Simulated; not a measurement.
# Cr2Si2Nb2, r2SCAN +U with spin-orbit coupling: a self-consistent calculation at fixed positions

Program: an electronic-structure code (development build), plane waves with its own PAW datasets. The cell is a known structure type with other elements put in, at an estimated volume. It was generated, and needn't be a real material.

## Input

Lengths are in Å, energies in eV and positions fractional. Keys for the starting density, mixing and convergence are left out.

```yaml
crystal:
  lattice:
    - [3.268364, 0.0, 0.0]
    - [0.0, 3.268364, 0.0]
    - [0.0, 0.0, 7.395857]
  atoms:
    - { symbol: Cr, position: [0.25, 0.25, 0.6117] }
    - { symbol: Cr, position: [0.75, 0.75, 0.3883] }
    - { symbol: Si, position: [0.75, 0.25, 0.0] }
    - { symbol: Si, position: [0.25, 0.75, 0.0] }
    - { symbol: Nb, position: [0.25, 0.25, 0.2558] }
    - { symbol: Nb, position: [0.75, 0.75, 0.7442] }
kpoints:
  mp_grid: { grid: [6, 6, 3], shift: [0.5, 0.5, 0.5] }
magnetization:
  noncollinear: true
  spin_orbit: true
scf:
  occupations: { method: fermi_dirac, width: 0.0197 }
hamiltonian:
  pseudopotentials: { kind: paw_fr }
  xc: r2scan
  hubbard:
    projectors: all-electron-ortho-atomic
    sites: [{ species: Nb, l: d, u_eff: 6.43 }]
basis:
  ecutwfc: 500
```

## Result

- Free energy: -17137.8005 eV per cell, -2856.3001 eV per atom (its zero depends on the PAW datasets)
- Energy extrapolated to zero smearing: -17137.7962 eV per cell
- Valence electrons: 62
- k-points at the start of the run: 12
- Spin: spinor wavefunctions, with every site's spin moment under 0.01 μB

Electrons near each atom are the smooth valence density's integral over a sphere (radii in Å: Cr 1.40, Si 1.40, Nb 1.40). The spheres may overlap, only waves up to 11 Å⁻¹ are summed, and the values aren't ionic charges.

| Atom | Electrons |
|---|---|
| Cr 1 | 13.76 |
| Cr 2 | 13.76 |
| Si 3 | 4.44 |
| Si 4 | 4.44 |
| Nb 5 | 12.04 |
| Nb 6 | 12.04 |

Eigenvalues of the Hubbard occupation matrices (spin and orbital together):

- Nb 5 4d: 0.35 0.35 0.43 0.43 0.44 0.44 0.50 0.50 0.62 0.62
- Nb 6 4d: 0.35 0.35 0.43 0.43 0.44 0.44 0.50 0.50 0.62 0.62

Long-wave Fourier components of the smooth valence density, as the integral over the cell of the density times exp(-iG·r), in electrons:

| h k l | d, Å | Re | Im |
|---|---|---|---|
| 0 0 1 | 7.396 | -14.1 | 0.00 |
| 0 0 2 | 3.698 | -9.61 | 0.00 |
| 0 1 1 | 2.990 | -1.57 | 0.00 |
| 0 1 -1 | 2.990 | 1.57 | 0.00 |
| 1 0 1 | 2.990 | -1.57 | 0.00 |
| 1 0 -1 | 2.990 | 1.57 | 0.00 |
| 0 0 3 | 2.465 | 10.4 | 0.00 |
| 0 1 2 | 2.449 | -15.1 | 0.00 |
| 0 1 -2 | 2.449 | 15.1 | 0.00 |
| 1 0 2 | 2.449 | -15.1 | 0.00 |
| 1 0 -2 | 2.449 | 15.1 | 0.00 |
| 1 1 0 | 2.311 | -24.0 | 0.00 |
| 1 -1 0 | 2.311 | 24.0 | 0.00 |
| 1 1 1 | 2.206 | 11.8 | 0.00 |

A later search on this cell and these settings reached a lower state, so the state above isn't the ground state.
